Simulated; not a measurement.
# Mn3ZnN, r2SCAN: a self-consistent calculation at fixed positions

Program: an electronic-structure code (development build), plane waves with its own PAW datasets. The cell is strained, with displaced atoms. It was generated, and needn't be a real material.

## Input

Lengths are in Å, energies in eV and positions fractional. Keys for the starting density, mixing and convergence are left out.

```yaml
crystal:
  lattice:
    - [3.921708, -8.7e-05, -0.000251]
    - [-8.7e-05, 3.92173, 0.000589]
    - [-0.000251, 0.000589, 3.920131]
  atoms:
    - { symbol: Mn, position: [0.019871, 0.509058, 0.499184] }
    - { symbol: Mn, position: [0.506231, 0.025783, 0.502267] }
    - { symbol: Mn, position: [0.471354, 0.499113, 0.00553] }
    - { symbol: Zn, position: [0.995415, 0.000735, 0.993145] }
    - { symbol: "N", position: [0.503147, 0.512485, 0.494376] }
kpoints:
  mp_grid: { grid: [5, 5, 5], shift: [0.5, 0.5, 0.5] }
magnetization:
  spin_polarized: false
scf:
  occupations: { method: fermi_dirac }
  lower_state_search: "off"
hamiltonian:
  pseudopotentials: { kind: paw }
  xc: r2scan
basis:
  ecutwfc: 500
```

## Result

- Free energy: -15420.9175 eV per cell, -3084.1835 eV per atom (its zero depends on the PAW datasets)
- Energy extrapolated to zero smearing: -15420.7819 eV per cell
- Valence electrons: 62
- k-points at the start of the run: 63
- Spin: not polarised

Electrons near each atom are the smooth valence density's integral over a sphere (radii in Å: Mn 1.40, Zn 1.40, N 1.02). The spheres may overlap, only waves up to 11 Å⁻¹ are summed, and the values aren't ionic charges.

| Atom | Electrons |
|---|---|
| Mn 1 | 14.89 |
| Mn 2 | 14.86 |
| Mn 3 | 14.87 |
| Zn 4 | 11.37 |
| N 5 | 5.17 |

Long-wave Fourier components of the smooth valence density, as its integral over the cell times exp(-iG·r), in electrons:

| h k l | d, Å | Re | Im |
|---|---|---|---|
| 0 1 0 | 3.922 | -6.33 | -1.08 |
| 1 0 0 | 3.922 | -6.10 | -2.84 |
| 0 0 1 | 3.920 | -6.21 | -0.03 |
| 1 -1 0 | 2.773 | 1.21 | 1.64 |
| 1 1 0 | 2.773 | 1.45 | 5.54 |
| 0 1 1 | 2.773 | 1.41 | 1.72 |
| 1 0 -1 | 2.773 | 1.58 | -1.36 |
| 1 0 1 | 2.772 | 1.41 | -0.13 |
| 0 1 -1 | 2.772 | 1.34 | -0.29 |
| 1 -1 -1 | 2.264 | 29.4 | 2.16 |
| 1 1 1 | 2.264 | 29.2 | -1.39 |
| 1 1 -1 | 2.264 | 29.2 | -1.08 |
| 1 -1 1 | 2.264 | 29.5 | 1.85 |
| 0 2 0 | 1.961 | 29.8 | -3.49 |

This state isn't known to be the ground state.
